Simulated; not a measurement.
# SeLa, r2SCAN: a self-consistent calculation at fixed positions

Program: an electronic-structure code (development build), plane waves with its own PAW datasets. The cell is a known structure type with other elements put in, at an estimated volume. It was generated, and needn't be a real material.

## Input

Lengths are in Å, energies in eV and positions fractional. Keys for the starting density, mixing and convergence are left out.

```yaml
crystal:
  lattice:
    - [0.0, 2.939693, 2.939693]
    - [2.939693, 0.0, 2.939693]
    - [2.939693, 2.939693, 0.0]
  atoms:
    - { symbol: Se, position: [0.5, 0.5, 0.5] }
    - { symbol: La, position: [0.0, 0.0, 0.0] }
kpoints:
  mp_grid: { grid: [5, 5, 5], shift: [0.0, 0.0, 0.0] }
magnetization:
  spin_polarized: false
scf:
  occupations: { method: fermi_dirac }
  lower_state_search: "off"
hamiltonian:
  pseudopotentials: { kind: paw }
  xc: r2scan
basis:
  ecutwfc: 500
```

## Result

- Free energy: -11747.1634 eV per cell, -5873.5817 eV per atom (its zero depends on the PAW datasets)
- Energy extrapolated to zero smearing: -11747.1450 eV per cell
- Valence electrons: 27
- k-points at the start of the run: 10
- Spin: not polarised

Electrons near each atom are the smooth valence density's integral over a sphere (radii in Å: Se 1.40, La 1.40). The spheres may overlap, only waves up to 11 Å⁻¹ are summed, and the values aren't ionic charges.

| Atom | Electrons |
|---|---|
| Se 1 | 15.34 |
| La 2 | 8.33 |

Long-wave Fourier components of the smooth valence density, as its integral over the cell times exp(-iG·r), in electrons:

| h k l | d, Å | Re | Im |
|---|---|---|---|
| 0 0 1 | 3.394 | -6.95 | 0.00 |
| 0 1 0 | 3.394 | -6.95 | 0.00 |
| 1 0 0 | 3.394 | -6.95 | 0.00 |
| 1 1 1 | 3.394 | -6.95 | 0.00 |
| 0 1 1 | 2.940 | 14.7 | 0.00 |
| 1 0 1 | 2.940 | 14.7 | 0.00 |
| 1 1 0 | 2.940 | 14.7 | 0.00 |
| 0 1 -1 | 2.079 | 9.69 | 0.00 |
| 1 0 -1 | 2.079 | 9.69 | 0.00 |
| 1 1 2 | 2.079 | 9.69 | 0.00 |
| 1 2 1 | 2.079 | 9.69 | 0.00 |
| 1 -1 0 | 2.079 | 9.69 | 0.00 |
| 2 1 1 | 2.079 | 9.69 | 0.00 |
| 0 1 2 | 1.773 | -6.00 | 0.00 |

This state isn't known to be the ground state.
